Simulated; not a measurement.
# Tm2Pd4Si4, a composed functional: a self-consistent calculation at fixed positions

Program: an electronic-structure code (development build), plane waves with its own PAW datasets. The cell is a slab in vacuum. It was generated, and needn't be a real material.

## Input

Lengths are in Å, energies in eV and positions fractional. Keys for the starting density, mixing and convergence are left out.

```yaml
crystal:
  lattice:
    - [3.993653, 0.0, 0.0]
    - [-0.278106, -12.906477, 0.0]
    - [0.0, 0.0, 15.127516]
  atoms:
    - { symbol: Tm, position: [0.4032, 0.289953, 0.104652] }
    - { symbol: Tm, position: [0.91033, 0.685477, 0.197423] }
    - { symbol: Pd, position: [0.35586, 0.056424, 0.068678] }
    - { symbol: Pd, position: [0.953888, 0.434669, 0.169023] }
    - { symbol: Pd, position: [0.407148, 0.564198, 0.080543] }
    - { symbol: Pd, position: [0.882511, 0.940602, 0.16174] }
    - { symbol: Si, position: [0.88377, 0.422745, 0.03237] }
    - { symbol: Si, position: [0.281245, 0.861978, 0.118881] }
    - { symbol: Si, position: [0.388976, 0.718037, 0.031301] }
    - { symbol: Si, position: [0.997192, 0.135541, 0.138] }
kpoints:
  mp_grid: { grid: [5, 2, 1], shift: [0.5, 0.0, 0.0] }
magnetization:
  spin_polarized: false
scf:
  occupations: { method: fermi_dirac, width: 0.0205 }
  lower_state_search: "off"
hamiltonian:
  pseudopotentials: { kind: paw }
  xc:
    exchange: { pbe: { weight: 1.0, kappa: 0.965, mu: 0.1819 } }
    correlation: pbesol
basis:
  ecutwfc: 420
```

## Result

- Free energy: -56100.3489 eV per cell, -5610.0349 eV per atom (its zero depends on the PAW datasets)
- Energy extrapolated to zero smearing: -56100.3092 eV per cell
- Valence electrons: 134
- k-points at the start of the run: 6
- Spin: not polarised

Electrons near each atom are the smooth valence density's integral over a sphere (radii in Å: Tm 1.40, Pd 1.40, Si 1.40). The spheres may overlap, only waves up to 11 Å⁻¹ are summed, and the values aren't ionic charges.

| Atom | Electrons |
|---|---|
| Tm 1 | 20.97 |
| Tm 2 | 20.82 |
| Pd 3 | 17.42 |
| Pd 4 | 17.46 |
| Pd 5 | 17.41 |
| Pd 6 | 17.50 |
| Si 7 | 3.51 |
| Si 8 | 3.96 |
| Si 9 | 3.45 |
| Si 10 | 3.69 |

Long-wave Fourier components of the smooth valence density, as its integral over the cell times exp(-iG·r), in electrons:

| h k l | d, Å | Re | Im |
|---|---|---|---|
| 0 0 1 | 15.127 | 87.4 | -88.4 |
| 0 1 0 | 12.906 | -12.9 | 0.91 |
| 0 1 1 | 9.819 | 0.01 | 2.24 |
| 0 1 -1 | 9.819 | -12.4 | -17.6 |
| 0 0 2 | 7.564 | -2.11 | -98.9 |
| 0 1 2 | 6.526 | -1.12 | -9.82 |
| 0 1 -2 | 6.526 | 11.0 | -25.3 |
| 0 2 0 | 6.453 | 12.3 | -3.03 |
| 0 2 1 | 5.936 | 13.5 | -8.76 |
| 0 2 -1 | 5.936 | 10.2 | 1.21 |
| 0 0 3 | 5.043 | -49.5 | -44.4 |
| 0 2 2 | 4.909 | 10.7 | -18.2 |
| 0 2 -2 | 4.909 | 5.41 | 2.80 |
| 0 1 3 | 4.697 | -17.0 | -8.63 |

This state isn't known to be the ground state.
